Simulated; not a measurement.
# O2In4, r2SCAN: a self-consistent calculation at fixed positions

Program: an electronic-structure code (development build), plane waves with its own PAW datasets. The cell is a known structure type with other elements put in, at an estimated volume. It was generated, and needn't be a real material.

## Input

Lengths are in Å, energies in eV and positions fractional. Keys for the starting density, mixing and convergence are left out.

```yaml
crystal:
  lattice:
    - [0.0, 3.985272, 3.985272]
    - [3.985272, 0.0, 3.985272]
    - [3.985272, 3.985272, 0.0]
  atoms:
    - { symbol: O, position: [0.0, 0.0, 0.0] }
    - { symbol: O, position: [0.25, 0.25, 0.25] }
    - { symbol: In, position: [0.625, 0.625, 0.625] }
    - { symbol: In, position: [0.125, 0.625, 0.625] }
    - { symbol: In, position: [0.625, 0.625, 0.125] }
    - { symbol: In, position: [0.625, 0.125, 0.625] }
kpoints:
  mp_grid: { grid: [4, 4, 4], shift: [0.0, 0.0, 0.0] }
magnetization:
  spin_polarized: false
scf:
  occupations: { method: fermi_dirac }
  lower_state_search: "off"
hamiltonian:
  pseudopotentials: { kind: paw }
  xc: r2scan
basis:
  ecutwfc: 500
```

## Result

- Free energy: -23575.1498 eV per cell, -3929.1916 eV per atom (its zero depends on the PAW datasets)
- Energy extrapolated to zero smearing: -23575.0803 eV per cell
- Valence electrons: 64
- k-points at the start of the run: 8
- Spin: not polarised

Electrons near each atom are the smooth valence density's integral over a sphere (radii in Å: O 0.95, In 1.40). The spheres may overlap, only waves up to 11 Å⁻¹ are summed, and the values aren't ionic charges.

| Atom | Electrons |
|---|---|
| O 1 | 5.30 |
| O 2 | 5.30 |
| In 3 | 11.50 |
| In 4 | 11.50 |
| In 5 | 11.50 |
| In 6 | 11.50 |

Long-wave Fourier components of the smooth valence density, as its integral over the cell times exp(-iG·r), in electrons:

| h k l | d, Å | Re | Im |
|---|---|---|---|
| 0 0 1 | 4.602 | -8.57 | 8.57 |
| 0 1 0 | 4.602 | -8.57 | 8.57 |
| 1 0 0 | 4.602 | -8.57 | 8.57 |
| 1 1 1 | 4.602 | -8.57 | -8.57 |
| 1 2 1 | 2.818 | 8.69 | 0.00 |
| 2 1 1 | 2.818 | 8.69 | 0.00 |
| 0 1 -1 | 2.818 | 8.69 | 0.00 |
| 1 0 -1 | 2.818 | 8.69 | 0.00 |
| 1 1 2 | 2.818 | 8.69 | 0.00 |
| 1 -1 0 | 2.818 | 8.69 | 0.00 |
| 0 1 2 | 2.403 | 12.1 | 12.1 |
| 0 2 1 | 2.403 | 12.1 | 12.1 |
| 1 0 2 | 2.403 | 12.1 | 12.1 |
| 1 1 -1 | 2.403 | 12.1 | -12.1 |

This state isn't known to be the ground state.
